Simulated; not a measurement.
# CAlH4F, r2SCAN: a self-consistent calculation at fixed positions

Program: an electronic-structure code (development build), plane waves with its own PAW datasets. The system is an isolated atom, molecule or cluster in a periodic box.

## Input

Lengths are in Å, energies in eV and positions fractional. Keys for the starting density, mixing and convergence are left out.

```yaml
crystal:
  lattice:
    - [11.055772, 0.0, 0.0]
    - [0.0, 11.037121, 0.0]
    - [0.0, 0.0, 11.275723]
  atoms:
    - { symbol: C, position: [0.4634858, 0.458039345, 0.433622512] }
    - { symbol: Al, position: [0.482276955, 0.574641269, 0.562978218] }
    - { symbol: H, position: [0.42479566, 0.373405817, 0.462869946] }
    - { symbol: H, position: [0.405120933, 0.497691719, 0.365504297] }
    - { symbol: H, position: [0.54797832, 0.441637722, 0.395273003] }
    - { symbol: F, position: [0.627224105, 0.626594183, 0.604196753] }
    - { symbol: H, position: [0.372775895, 0.616284141, 0.634495703] }
kpoints:
  mp_grid: { grid: [1, 1, 1], shift: [0.0, 0.0, 0.0] }
magnetization:
  spin_polarized: false
scf:
  occupations: { method: fermi_dirac }
  lower_state_search: "off"
hamiltonian:
  pseudopotentials: { kind: paw }
  xc: r2scan
basis:
  ecutwfc: 500
```

## Result

- Free energy: -1666.8053 eV per cell, -238.1150 eV per atom (its zero depends on the PAW datasets)
- Energy extrapolated to zero smearing: -1666.8053 eV per cell
- Valence electrons: 18
- k-points at the start of the run: 1
- Spin: not polarised

Electrons near each atom are the smooth valence density's integral over a sphere (radii in Å: C 1.06, Al 1.40, H 0.66, F 0.96). The spheres may overlap, only waves up to 11 Å⁻¹ are summed, and the values aren't ionic charges.

| Atom | Electrons |
|---|---|
| C 1 | 4.54 |
| Al 2 | 2.81 |
| H 3 | 0.88 |
| H 4 | 0.86 |
| H 5 | 0.93 |
| F 6 | 6.73 |
| H 7 | 0.71 |

Long-wave Fourier components of the smooth valence density, as its integral over the cell times exp(-iG·r), in electrons:

| h k l | d, Å | Re | Im |
|---|---|---|---|
| 0 0 1 | 11.276 | -14.4 | 2.94 |
| 1 0 0 | 11.056 | -14.3 | 2.50 |
| 0 1 0 | 11.037 | -14.2 | 4.79 |
| 1 0 1 | 7.894 | 8.49 | -3.40 |
| 1 0 -1 | 7.894 | 14.6 | -0.48 |
| 0 1 1 | 7.887 | 6.61 | -4.82 |
| 0 1 -1 | 7.887 | 16.2 | -2.04 |
| 1 1 0 | 7.811 | 8.03 | -4.28 |
| 1 -1 0 | 7.811 | 14.9 | 1.63 |
| 1 1 1 | 6.421 | -0.78 | 1.90 |
| 1 1 -1 | 6.421 | -12.2 | 4.27 |
| 1 -1 1 | 6.421 | -13.4 | 1.01 |
| 1 -1 -1 | 6.421 | -10.8 | -3.09 |
| 0 0 2 | 5.638 | 6.04 | -3.93 |

This state isn't known to be the ground state.
